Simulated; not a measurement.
# Na2O10Ge2Ta2, a composed functional: a self-consistent calculation at fixed positions

Program: an electronic-structure code (development build), plane waves with its own PAW datasets. The cell is a slab in vacuum. It was generated, and needn't be a real material.

## Input

Lengths are in Å, energies in eV and positions fractional. Keys for the starting density, mixing and convergence are left out.

```yaml
crystal:
  lattice:
    - [14.35113, 0.0, 0.0]
    - [-0.291934, -5.649473, 0.0]
    - [0.0, 0.0, 13.507016]
  atoms:
    - { symbol: Na, position: [0.1426, 0.720814, 0.19415] }
    - { symbol: Na, position: [0.402113, 0.702028, 0.038981] }
    - { symbol: O, position: [0.139205, 0.039507, 0.087623] }
    - { symbol: O, position: [0.389877, 0.367599, 0.139666] }
    - { symbol: Ge, position: [0.888994, 0.52886, 0.095876] }
    - { symbol: Ge, position: [0.653287, 0.862997, 0.134419] }
    - { symbol: O, position: [0.811454, 0.467558, 0.190238] }
    - { symbol: O, position: [0.973939, 0.279022, 0.099521] }
    - { symbol: O, position: [0.727129, 0.974045, 0.029491] }
    - { symbol: O, position: [0.56578, 0.157467, 0.135773] }
    - { symbol: Ta, position: [0.028453, 0.02544, 0.00198] }
    - { symbol: Ta, position: [0.276779, 0.21291, 0.116027] }
    - { symbol: O, position: [0.960759, 0.797024, 0.104924] }
    - { symbol: O, position: [0.318786, 0.944087, 0.181856] }
    - { symbol: O, position: [0.578919, 0.63078, 0.122589] }
    - { symbol: O, position: [0.215438, 0.479013, 0.044097] }
kpoints:
  mp_grid: { grid: [2, 3, 1], shift: [0.0, 0.5, 0.0] }
magnetization:
  spin_polarized: false
scf:
  occupations: { method: fermi_dirac }
  lower_state_search: "off"
hamiltonian:
  pseudopotentials: { kind: paw }
  xc: { exchange: r2scan, correlation: pbe }
basis:
  ecutwfc: 500
```

## Result

- Free energy: -37134.5127 eV per cell, -2320.9070 eV per atom (its zero depends on the PAW datasets)
- Energy extrapolated to zero smearing: -37134.3475 eV per cell
- Valence electrons: 132
- k-points at the start of the run: 4
- Spin: not polarised

Electrons near each atom are the smooth valence density's integral over a sphere (radii in Å: Na 1.40, O 0.95, Ge 1.40, Ta 1.40). The spheres may overlap, only waves up to 11 Å⁻¹ are summed, and the values aren't ionic charges.

| Atom | Electrons |
|---|---|
| Na 1 | 8.15 |
| Na 2 | 8.14 |
| O 3 | 5.69 |
| O 4 | 5.66 |
| Ge 5 | 13.88 |
| Ge 6 | 13.68 |
| O 7 | 5.58 |
| O 8 | 5.59 |
| O 9 | 5.46 |
| O 10 | 5.27 |
| Ta 11 | 10.90 |
| Ta 12 | 11.65 |
| O 13 | 5.68 |
| O 14 | 5.65 |
| O 15 | 5.63 |
| O 16 | 5.58 |

Long-wave Fourier components of the smooth valence density, as its integral over the cell times exp(-iG·r), in electrons:

| h k l | d, Å | Re | Im |
|---|---|---|---|
| 1 0 0 | 14.332 | 11.1 | -6.64 |
| 0 0 1 | 13.507 | 96.2 | -74.0 |
| 1 0 1 | 9.830 | 8.36 | -4.12 |
| 1 0 -1 | 9.830 | 13.6 | -4.78 |
| 2 0 0 | 7.166 | -2.68 | -0.02 |
| 0 0 2 | 6.753 | 22.4 | -91.8 |
| 2 0 1 | 6.330 | 2.34 | 8.38 |
| 2 0 -1 | 6.330 | 2.59 | -6.31 |
| 1 0 2 | 6.109 | 10.3 | -1.65 |
| 1 0 -2 | 6.109 | 12.2 | -1.51 |
| 0 1 0 | 5.649 | 5.50 | 9.80 |
| 1 -1 0 | 5.351 | 9.06 | -0.11 |
| 0 1 1 | 5.212 | 12.7 | 7.26 |
| 0 1 -1 | 5.212 | -0.78 | 3.42 |

This state isn't known to be the ground state.
